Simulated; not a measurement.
# Sc2S2Cd3Ti3O9, RPBE: a self-consistent calculation at fixed positions

Program: an electronic-structure code (development build), plane waves with its own PAW datasets. The cell is a stack of two films. It was generated, and needn't be a real material.

## Input

Lengths are in Å, energies in eV and positions fractional. Keys for the starting density, mixing and convergence are left out.

```yaml
crystal:
  lattice:
    - [3.616058, -0.049083, 0.094281]
    - [0.049083, -3.684495, -0.004453]
    - [0.430235, 0.020322, 17.087777]
  atoms:
    - { symbol: Sc, position: [0.080181, 0.205434, 0.073904] }
    - { symbol: Sc, position: [0.58399, 0.72875, 0.218533] }
    - { symbol: S, position: [0.562152, 0.710439, 0.073933] }
    - { symbol: S, position: [0.076526, 0.20232, 0.223022] }
    - { symbol: Cd, position: [0.769001, 0.727094, 0.355976] }
    - { symbol: Cd, position: [0.774599, 0.746364, 0.59086] }
    - { symbol: Cd, position: [0.762432, 0.753241, 0.811161] }
    - { symbol: Ti, position: [0.257699, 0.254872, 0.47002] }
    - { symbol: Ti, position: [0.264654, 0.257635, 0.702657] }
    - { symbol: Ti, position: [0.263228, 0.23319, 0.924775] }
    - { symbol: O, position: [0.23671, 0.754614, 0.361323] }
    - { symbol: O, position: [0.278063, 0.75688, 0.58753] }
    - { symbol: O, position: [0.253226, 0.729984, 0.80954] }
    - { symbol: O, position: [0.772056, 0.774884, 0.469833] }
    - { symbol: O, position: [0.745954, 0.76053, 0.701695] }
    - { symbol: O, position: [0.734371, 0.767433, 0.930901] }
    - { symbol: O, position: [0.76164, 0.234874, 0.354304] }
    - { symbol: O, position: [0.789762, 0.272085, 0.582936] }
    - { symbol: O, position: [0.762132, 0.250641, 0.808376] }
kpoints:
  mp_grid: { grid: [5, 5, 1], shift: [0.5, 0.0, 0.5] }
magnetization:
  spin_polarized: false
scf:
  occupations: { method: fermi_dirac }
  lower_state_search: "off"
hamiltonian:
  pseudopotentials: { kind: paw }
  xc: rpbe
total_charge: 1
basis:
  ecutwfc: 420
```

## Result

- Free energy: -43505.3634 eV per cell, -2289.7560 eV per atom (its zero depends on the PAW datasets)
- Energy extrapolated to zero smearing: -43505.0819 eV per cell
- Valence electrons: 183
- k-points at the start of the run: 13
- Spin: not polarised

Electrons near each atom are the smooth valence density's integral over a sphere (radii in Å: Sc 1.40, S 1.32, Cd 1.40, Ti 1.40, O 0.95). The spheres may overlap, only waves up to 11 Å⁻¹ are summed, and the values aren't ionic charges.

| Atom | Electrons |
|---|---|
| Sc 1 | 9.73 |
| Sc 2 | 9.73 |
| S 3 | 5.50 |
| S 4 | 5.51 |
| Cd 5 | 20.92 |
| Cd 6 | 21.04 |
| Cd 7 | 21.07 |
| Ti 8 | 10.18 |
| Ti 9 | 10.26 |
| Ti 10 | 10.40 |
| O 11 | 5.89 |
| O 12 | 5.86 |
| O 13 | 5.88 |
| O 14 | 5.68 |
| O 15 | 5.79 |
| O 16 | 5.55 |
| O 17 | 5.81 |
| O 18 | 5.84 |
| O 19 | 5.84 |

Long-wave Fourier components of the smooth valence density, as its integral over the cell times exp(-iG·r), in electrons:

| h k l | d, Å | Re | Im |
|---|---|---|---|
| 0 0 1 | 17.071 | -23.5 | 19.0 |
| 0 0 2 | 8.535 | -8.81 | 15.3 |
| 0 0 3 | 5.690 | -0.10 | -0.53 |
| 0 0 4 | 4.268 | -21.3 | -26.0 |
| 0 1 0 | 3.683 | 0.50 | 35.3 |
| 1 0 0 | 3.612 | 4.83 | 34.4 |
| 0 1 -1 | 3.603 | 7.52 | -17.7 |
| 0 1 1 | 3.598 | -0.91 | -17.0 |
| 1 0 1 | 3.571 | -6.95 | -15.1 |
| 1 0 -1 | 3.497 | 2.51 | -17.0 |
| 0 0 5 | 3.414 | 23.3 | 11.1 |
| 1 0 2 | 3.389 | -5.04 | -13.5 |
| 0 1 -2 | 3.386 | 12.0 | -14.4 |
| 0 1 2 | 3.378 | -7.52 | -15.5 |

This state isn't known to be the ground state.
